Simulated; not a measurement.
# P10La2, a composed functional: a self-consistent calculation at fixed positions

Program: an electronic-structure code (development build), plane waves with its own PAW datasets. The cell is strained, with displaced atoms. It was generated, and needn't be a real material.

## Input

Lengths are in Å, energies in eV and positions fractional. Keys for the starting density, mixing and convergence are left out.

```yaml
crystal:
  lattice:
    - [4.729238, -0.004613, 0.070907]
    - [-0.009134, 9.471787, -0.101014]
    - [-1.348441, -0.054779, 5.276365]
  atoms:
    - { symbol: P, position: [0.159477, 0.256908, 0.549278] }
    - { symbol: P, position: [0.773053, 0.750315, 0.456817] }
    - { symbol: La, position: [0.482156, 0.258096, 0.095213] }
    - { symbol: La, position: [0.587413, 0.736839, 0.840141] }
    - { symbol: P, position: [0.784335, 0.032692, 0.918193] }
    - { symbol: P, position: [0.151942, 0.531251, 0.097172] }
    - { symbol: P, position: [0.187881, 0.958735, 0.07669] }
    - { symbol: P, position: [0.821075, 0.464465, 0.914022] }
    - { symbol: P, position: [0.891414, 0.098638, 0.533733] }
    - { symbol: P, position: [0.062941, 0.602858, 0.468716] }
    - { symbol: P, position: [0.154178, 0.910652, 0.446603] }
    - { symbol: P, position: [0.868605, 0.40434, 0.528315] }
kpoints:
  mp_grid: { grid: [4, 2, 4], shift: [0.0, 0.5, 0.0] }
magnetization:
  spin_polarized: false
scf:
  occupations: { method: fermi_dirac }
  lower_state_search: "off"
hamiltonian:
  pseudopotentials: { kind: paw }
  xc: { exchange: r2scan, correlation: pbesol }
basis:
  ecutwfc: 500
```

## Result

- Free energy: -20168.8908 eV per cell, -1680.7409 eV per atom (its zero depends on the PAW datasets)
- Energy extrapolated to zero smearing: -20168.8643 eV per cell
- Valence electrons: 72
- k-points at the start of the run: 16
- Spin: not polarised

Electrons near each atom are the smooth valence density's integral over a sphere (radii in Å: P 1.39, La 1.40). The spheres may overlap, only waves up to 11 Å⁻¹ are summed, and the values aren't ionic charges.

| Atom | Electrons |
|---|---|
| P 1 | 5.39 |
| P 2 | 5.19 |
| La 3 | 8.23 |
| La 4 | 8.36 |
| P 5 | 4.89 |
| P 6 | 5.36 |
| P 7 | 5.00 |
| P 8 | 5.52 |
| P 9 | 5.03 |
| P 10 | 5.22 |
| P 11 | 4.78 |
| P 12 | 5.27 |

Long-wave Fourier components of the smooth valence density, as its integral over the cell times exp(-iG·r), in electrons:

| h k l | d, Å | Re | Im |
|---|---|---|---|
| 0 1 0 | 9.470 | -1.38 | 0.08 |
| 0 0 1 | 5.295 | 1.99 | 1.68 |
| 0 2 0 | 4.735 | -3.82 | 0.10 |
| 0 1 -1 | 4.664 | 4.47 | -1.52 |
| 1 0 0 | 4.599 | 4.05 | 4.27 |
| 0 1 1 | 4.580 | -4.95 | -2.14 |
| 1 -1 0 | 4.149 | 1.56 | -1.48 |
| 1 1 0 | 4.126 | -3.72 | -1.55 |
| 1 0 -1 | 3.959 | -4.89 | 1.89 |
| 1 1 -1 | 3.666 | -7.58 | 5.63 |
| 1 -1 -1 | 3.640 | 8.14 | -4.66 |
| 0 2 -1 | 3.567 | 1.08 | 2.14 |
| 0 2 1 | 3.493 | 3.31 | -1.32 |
| 1 -2 0 | 3.311 | 10.7 | -1.24 |

This state isn't known to be the ground state.
